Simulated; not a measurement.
# KIn4P3, PBE: a self-consistent calculation at fixed positions

Program: an electronic-structure code (development build), plane waves with its own PAW datasets. The cell is a known structure type with other elements put in, then strained and with its atoms displaced. It was generated, and needn't be a real material.

## Input

Lengths are in Å, energies in eV and positions fractional. Keys for the starting density, mixing and convergence are left out.

```yaml
crystal:
  lattice:
    - [4.277756, 0.079756, 0.084822]
    - [-2.069807, 3.69269, -0.08415]
    - [-1.886067, 1.073745, 11.630319]
  atoms:
    - { symbol: K, position: [0.498462, 0.500906, 0.503827] }
    - { symbol: In, position: [0.087721, 0.915387, 0.274243] }
    - { symbol: In, position: [0.906534, 0.097138, 0.726045] }
    - { symbol: In, position: [0.304829, 0.70009, 0.907528] }
    - { symbol: In, position: [0.707917, 0.297988, 0.093002] }
    - { symbol: P, position: [0.23787, 0.784055, 0.6875] }
    - { symbol: P, position: [0.762788, 0.208339, 0.313477] }
    - { symbol: P, position: [0.998521, 0.985862, 0.0002] }
kpoints:
  mp_grid: { grid: [5, 5, 2], shift: [0.5, 0.0, 0.0] }
magnetization:
  spin_polarized: false
scf:
  occupations: { method: fermi_dirac }
  lower_state_search: "off"
hamiltonian:
  pseudopotentials: { kind: paw }
  xc: pbe
basis:
  ecutwfc: 420
```

## Result

- Free energy: -26194.8062 eV per cell, -3274.3508 eV per atom (its zero depends on the PAW datasets)
- Energy extrapolated to zero smearing: -26194.7214 eV per cell
- Valence electrons: 76
- k-points at the start of the run: 26
- Spin: not polarised

Electrons near each atom are the smooth valence density's integral over a sphere (radii in Å: K 1.40, In 1.40, P 1.39). The spheres may overlap, only waves up to 11 Å⁻¹ are summed, and the values aren't ionic charges.

| Atom | Electrons |
|---|---|
| K 1 | 7.89 |
| In 2 | 11.62 |
| In 3 | 11.61 |
| In 4 | 11.58 |
| In 5 | 11.57 |
| P 6 | 4.65 |
| P 7 | 4.65 |
| P 8 | 4.52 |

Long-wave Fourier components of the smooth valence density, as its integral over the cell times exp(-iG·r), in electrons:

| h k l | d, Å | Re | Im |
|---|---|---|---|
| 0 0 1 | 11.677 | 9.57 | 0.18 |
| 0 0 2 | 5.839 | -6.40 | -0.33 |
| 0 0 3 | 3.893 | 6.64 | 0.38 |
| 1 0 0 | 3.757 | 6.78 | 0.46 |
| 0 1 0 | 3.718 | 7.46 | -0.33 |
| 1 0 -1 | 3.668 | -3.03 | 0.88 |
| 0 1 1 | 3.631 | -3.12 | -0.41 |
| 1 -1 -1 | 3.612 | 5.26 | 0.70 |
| 1 -1 0 | 3.605 | -3.50 | 1.10 |
| 1 0 1 | 3.493 | 5.82 | -0.47 |
| 0 1 -1 | 3.461 | 5.22 | 0.89 |
| 1 -1 -2 | 3.315 | 4.09 | -0.70 |
| 1 -1 1 | 3.299 | -32.4 | -0.32 |
| 1 0 -2 | 3.288 | -32.3 | 0.00 |

This state isn't known to be the ground state.
